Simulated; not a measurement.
# NaBiCs2Cl6, r2SCAN with spin-orbit coupling: a self-consistent calculation at fixed positions

Program: an electronic-structure code (development build), plane waves with its own PAW datasets. The cell is strained, with displaced atoms. It was generated, and needn't be a real material.

## Input

Lengths are in Å, energies in eV and positions fractional. Keys for the starting density, mixing and convergence are left out.

```yaml
crystal:
  lattice:
    - [0.143661, 5.573988, 5.600618]
    - [5.345075, 0.104349, 5.63993]
    - [5.485897, 5.754122, -0.036473]
  atoms:
    - { symbol: Na, position: [0.004441, 0.026018, 0.926739] }
    - { symbol: Bi, position: [0.479714, 0.503979, 0.484597] }
    - { symbol: Cs, position: [0.25504, 0.292923, 0.287333] }
    - { symbol: Cs, position: [0.76282, 0.757867, 0.749207] }
    - { symbol: Cl, position: [0.747207, 0.213527, 0.265862] }
    - { symbol: Cl, position: [0.21053, 0.811408, 0.228358] }
    - { symbol: Cl, position: [0.255411, 0.697782, 0.740773] }
    - { symbol: Cl, position: [0.756006, 0.285728, 0.751474] }
    - { symbol: Cl, position: [0.265098, 0.195881, 0.794987] }
    - { symbol: Cl, position: [0.768677, 0.785576, 0.189111] }
kpoints:
  mp_grid: { grid: [3, 3, 3], shift: [0.0, 0.0, 0.0] }
magnetization:
  noncollinear: true
  spin_orbit: true
scf:
  occupations: { method: fermi_dirac }
hamiltonian:
  pseudopotentials: { kind: paw_fr }
  xc: r2scan
basis:
  ecutwfc: 500
```

## Result

- Free energy: -31727.5614 eV per cell, -3172.7561 eV per atom (its zero depends on the PAW datasets)
- Energy extrapolated to zero smearing: -31727.5614 eV per cell
- Valence electrons: 84
- k-points at the start of the run: 14
- Spin: spinor wavefunctions, with every site's spin moment under 0.01 μB

Electrons near each atom are the smooth valence density's integral over a sphere (radii in Å: Na 1.40, Bi 1.40, Cs 1.40, Cl 1.28). The spheres may overlap, only waves up to 11 Å⁻¹ are summed, and the values aren't ionic charges.

| Atom | Electrons |
|---|---|
| Na 1 | 8.41 |
| Bi 2 | 12.52 |
| Cs 3 | 6.67 |
| Cs 4 | 6.67 |
| Cl 5 | 6.20 |
| Cl 6 | 6.15 |
| Cl 7 | 6.27 |
| Cl 8 | 6.21 |
| Cl 9 | 6.18 |
| Cl 10 | 6.17 |

Long-wave Fourier components of the smooth valence density, as the integral over the cell of the density times exp(-iG·r), in electrons:

| h k l | d, Å | Re | Im |
|---|---|---|---|
| 0 0 1 | 6.519 | -2.77 | 2.77 |
| 1 1 1 | 6.466 | -1.82 | -1.75 |
| 0 1 0 | 6.296 | -2.03 | -1.10 |
| 1 0 0 | 6.239 | -2.26 | -1.44 |
| 1 1 0 | 5.638 | 18.9 | 3.73 |
| 1 0 1 | 5.606 | 17.9 | 5.21 |
| 0 1 1 | 5.338 | 19.4 | 1.92 |
| 0 1 -1 | 4.002 | 17.3 | 0.31 |
| 1 1 2 | 3.970 | 13.0 | 3.06 |
| 2 1 1 | 3.949 | 15.1 | 5.12 |
| 1 2 1 | 3.878 | 15.6 | -10.9 |
| 1 0 -1 | 3.874 | 16.1 | -0.94 |
| 1 -1 0 | 3.769 | 16.7 | 0.87 |
| 1 0 2 | 3.430 | -0.81 | 1.68 |

This state isn't known to be the ground state.
